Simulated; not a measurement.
# YbGa2Si2, PBE with spin-orbit coupling: a self-consistent calculation at fixed positions

Program: an electronic-structure code (development build), plane waves with its own PAW datasets. The cell is a known structure type with other elements put in, then strained and with its atoms displaced. It was generated, and needn't be a real material.

## Input

Lengths are in Å, energies in eV and positions fractional. Keys for the starting density, mixing and convergence are left out.

```yaml
crystal:
  lattice:
    - [-0.009117, 4.372218, 0.013616]
    - [4.371231, -0.009117, -0.006258]
    - [2.188369, 2.165643, -5.054549]
  atoms:
    - { symbol: Yb, position: [0.986833, 0.035113, 0.997343], spin: 1, spin_axis: [0.36976, 0.36592, -0.85404] }
    - { symbol: Ga, position: [0.807751, 0.259351, 0.48694] }
    - { symbol: Ga, position: [0.25972, 0.755213, 0.499004] }
    - { symbol: Si, position: [0.396081, 0.363114, 0.255233] }
    - { symbol: Si, position: [0.626588, 0.585906, 0.788162] }
kpoints:
  mp_grid: { grid: [5, 5, 4], shift: [0.5, 0.0, 0.5] }
magnetization:
  noncollinear: true
  spin_orbit: true
scf:
  occupations: { method: fermi_dirac }
hamiltonian:
  pseudopotentials: { kind: paw_fr }
  xc: pbe
basis:
  ecutwfc: 420
```

## Result

- Free energy: -22649.4577 eV per cell, -4529.8915 eV per atom (its zero depends on the PAW datasets)
- Energy extrapolated to zero smearing: -22649.3842 eV per cell
- Valence electrons: 58
- k-points at the start of the run: 100
- Spin: spinor wavefunctions, with every site's spin moment under 0.01 μB

Electrons near each atom are the smooth valence density's integral over a sphere (radii in Å: Yb 1.40, Ga 1.40, Si 1.40). The spheres may overlap, only waves up to 11 Å⁻¹ are summed, and the values aren't ionic charges.

| Atom | Electrons |
|---|---|
| Yb 1 | 21.97 |
| Ga 2 | 12.17 |
| Ga 3 | 12.14 |
| Si 4 | 3.52 |
| Si 5 | 3.38 |

Long-wave Fourier components of the smooth valence density, as its integral over the cell times exp(-iG·r), in electrons:

| h k l | d, Å | Re | Im |
|---|---|---|---|
| 0 0 1 | 5.058 | -1.40 | -0.72 |
| 1 0 0 | 4.022 | 18.9 | 1.15 |
| 0 1 1 | 4.017 | 15.1 | -3.92 |
| 0 1 0 | 4.008 | 15.2 | -4.66 |
| 1 0 1 | 4.004 | 13.6 | 2.89 |
| 1 -1 0 | 3.098 | 0.13 | 7.53 |
| 1 1 1 | 3.085 | 0.97 | 1.77 |
| 1 0 -1 | 2.678 | 13.0 | 1.89 |
| 0 1 2 | 2.674 | 16.9 | -2.89 |
| 0 1 -1 | 2.666 | 16.4 | -3.41 |
| 1 0 2 | 2.662 | 17.1 | 1.32 |
| 1 -1 -1 | 2.649 | 30.9 | 0.81 |
| 1 1 0 | 2.636 | 31.2 | -6.29 |
| 1 -1 1 | 2.634 | 31.1 | 2.64 |

This state isn't known to be the ground state.
